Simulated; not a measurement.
# K3MnF6, a composed functional: a self-consistent calculation at fixed positions

Program: an electronic-structure code (development build), plane waves with its own PAW datasets. The cell is a known structure type with other elements put in, at an estimated volume. It was generated, and needn't be a real material. It carries a charge of -1 e.

## Input

Lengths are in Å, energies in eV and positions fractional. Keys for the starting density, mixing and convergence are left out.

```yaml
crystal:
  lattice:
    - [0.0, 4.286631, 4.286631]
    - [4.286631, 0.0, 4.286631]
    - [4.286631, 4.286631, 0.0]
  atoms:
    - { symbol: K, position: [0.25, 0.25, 0.25] }
    - { symbol: K, position: [0.75, 0.75, 0.75] }
    - { symbol: K, position: [0.0, 0.0, 0.0] }
    - { symbol: Mn, position: [0.5, 0.5, 0.5] }
    - { symbol: F, position: [0.7098, 0.2902, 0.2902] }
    - { symbol: F, position: [0.2902, 0.7098, 0.2902] }
    - { symbol: F, position: [0.2902, 0.7098, 0.7098] }
    - { symbol: F, position: [0.7098, 0.2902, 0.7098] }
    - { symbol: F, position: [0.2902, 0.2902, 0.7098] }
    - { symbol: F, position: [0.7098, 0.7098, 0.2902] }
kpoints:
  mp_grid: { grid: [4, 4, 4], shift: [0.0, 0.0, 0.0] }
magnetization:
  spin_polarized: true
scf:
  occupations: { method: fermi_dirac }
hamiltonian:
  pseudopotentials: { kind: paw }
  xc: { exchange: rpbe, correlation: none }
total_charge: -1
basis:
  ecutwfc: 420
```

## Result

- Free energy: -13246.9324 eV per cell, -1324.6932 eV per atom (its zero depends on the PAW datasets)
- Energy extrapolated to zero smearing: -13246.8882 eV per cell
- Valence electrons: 85
- k-points at the start of the run: 8
- Spin: collinear
- Total spin moment of the cell: about 4.8 μB

Electrons near each atom are the smooth valence density's integral over a sphere (radii in Å: K 1.40, Mn 1.40, F 0.96). The spheres may overlap, only waves up to 11 Å⁻¹ are summed, and the values aren't ionic charges. The spin moments are the program's own, from other spheres that don't overlap.

| Atom | Electrons | Spin moment, μB |
|---|---|---|
| K 1 | 7.84 | 0.01 |
| K 2 | 7.84 | 0.01 |
| K 3 | 8.01 | 0.02 |
| Mn 4 | 17.06 | 3.56 |
| F 5 | 6.81 | 0.05 |
| F 6 | 6.81 | 0.05 |
| F 7 | 6.81 | 0.05 |
| F 8 | 6.81 | 0.05 |
| F 9 | 6.81 | 0.05 |
| F 10 | 6.81 | 0.05 |

Long-wave Fourier components of the smooth valence density, as the integral over the cell of the density times exp(-iG·r), in electrons:

| h k l | d, Å | Re | Im |
|---|---|---|---|
| 0 0 1 | 4.950 | -15.5 | 0.00 |
| 0 1 0 | 4.950 | -15.5 | 0.00 |
| 1 0 0 | 4.950 | -15.5 | 0.00 |
| 1 1 1 | 4.950 | -15.5 | 0.00 |
| 0 1 1 | 4.287 | 20.1 | 0.00 |
| 1 0 1 | 4.287 | 20.1 | 0.00 |
| 1 1 0 | 4.287 | 20.1 | 0.00 |
| 1 2 1 | 3.031 | 17.3 | 0.00 |
| 2 1 1 | 3.031 | 17.3 | 0.00 |
| 0 1 -1 | 3.031 | 17.3 | 0.00 |
| 1 0 -1 | 3.031 | 17.3 | 0.00 |
| 1 1 2 | 3.031 | 17.3 | 0.00 |
| 1 -1 0 | 3.031 | 17.3 | 0.00 |
| 0 1 2 | 2.585 | -3.18 | 0.00 |

This state isn't known to be the ground state.
